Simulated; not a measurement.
# SrO6BFSn, r2SCAN: a self-consistent calculation at fixed positions

Program: an electronic-structure code (development build), plane waves with its own PAW datasets. The cell is a crystal's, with a point defect. It was generated, and needn't be a real material.

## Input

Lengths are in Å, energies in eV and positions fractional. Keys for the starting density, mixing and convergence are left out.

```yaml
crystal:
  lattice:
    - [2.601633, 4.29684, -0.040787]
    - [-2.595495, 4.293296, 0.07923]
    - [-2.733306, 1.455022, 5.703925]
  atoms:
    - { symbol: Sr, position: [0.976876, 0.06982, 0.976408] }
    - { symbol: O, position: [0.518588, 0.187923, 0.754535] }
    - { symbol: O, position: [0.316648, 0.723866, 0.750852] }
    - { symbol: O, position: [0.955174, 0.602313, 0.747025] }
    - { symbol: O, position: [0.572025, 0.762491, 0.286255] }
    - { symbol: O, position: [0.650126, 0.299609, 0.268509] }
    - { symbol: O, position: [0.051581, 0.387039, 0.253758] }
    - { symbol: B, position: [0.245954, 0.472509, 0.793837] }
    - { symbol: F, position: [0.69124, 0.568643, 0.22018] }
    - { symbol: Sn, position: [0.506227, 0.991804, 0.496467] }
kpoints:
  mp_grid: { grid: [4, 5, 3], shift: [0.5, 0.0, 0.5] }
magnetization:
  spin_polarized: false
scf:
  occupations: { method: fermi_dirac }
  lower_state_search: "off"
hamiltonian:
  pseudopotentials: { kind: paw }
  xc: r2scan
total_charge: -1
basis:
  ecutwfc: 500
```

## Result

- Free energy: -13948.9599 eV per cell, -1394.8960 eV per atom (its zero depends on the PAW datasets)
- Energy extrapolated to zero smearing: -13948.9226 eV per cell
- Valence electrons: 71
- k-points at the start of the run: 30
- Spin: not polarised

Electrons near each atom are the smooth valence density's integral over a sphere (radii in Å: Sr 1.40, O 0.95, B 1.15, F 0.96, Sn 1.40). The spheres may overlap, only waves up to 11 Å⁻¹ are summed, and the values aren't ionic charges.

| Atom | Electrons |
|---|---|
| Sr 1 | 8.09 |
| O 2 | 5.77 |
| O 3 | 5.91 |
| O 4 | 6.08 |
| O 5 | 6.56 |
| O 6 | 5.91 |
| O 7 | 5.72 |
| B 8 | 5.30 |
| F 9 | 7.75 |
| Sn 10 | 12.48 |

Long-wave Fourier components of the smooth valence density, as its integral over the cell times exp(-iG·r), in electrons:

| h k l | d, Å | Re | Im |
|---|---|---|---|
| 0 0 1 | 5.633 | -4.16 | -2.92 |
| 0 1 1 | 4.343 | -9.58 | 2.75 |
| 1 0 0 | 4.263 | -10.9 | 6.96 |
| 1 1 0 | 4.154 | -8.57 | -5.13 |
| 1 0 -1 | 3.995 | 2.41 | -3.27 |
| 0 1 0 | 3.860 | 0.22 | 0.15 |
| 1 1 1 | 3.843 | -1.53 | 1.17 |
| 0 1 2 | 3.132 | 26.1 | -0.42 |
| 1 0 1 | 3.010 | 25.1 | 2.98 |
| 1 1 -1 | 2.998 | 27.1 | -3.20 |
| 0 0 2 | 2.816 | -19.1 | 3.60 |
| 1 0 -2 | 2.738 | 1.21 | -2.73 |
| 1 1 2 | 2.668 | -0.94 | 2.01 |
| 0 1 -1 | 2.633 | -1.31 | -7.31 |

This state isn't known to be the ground state.
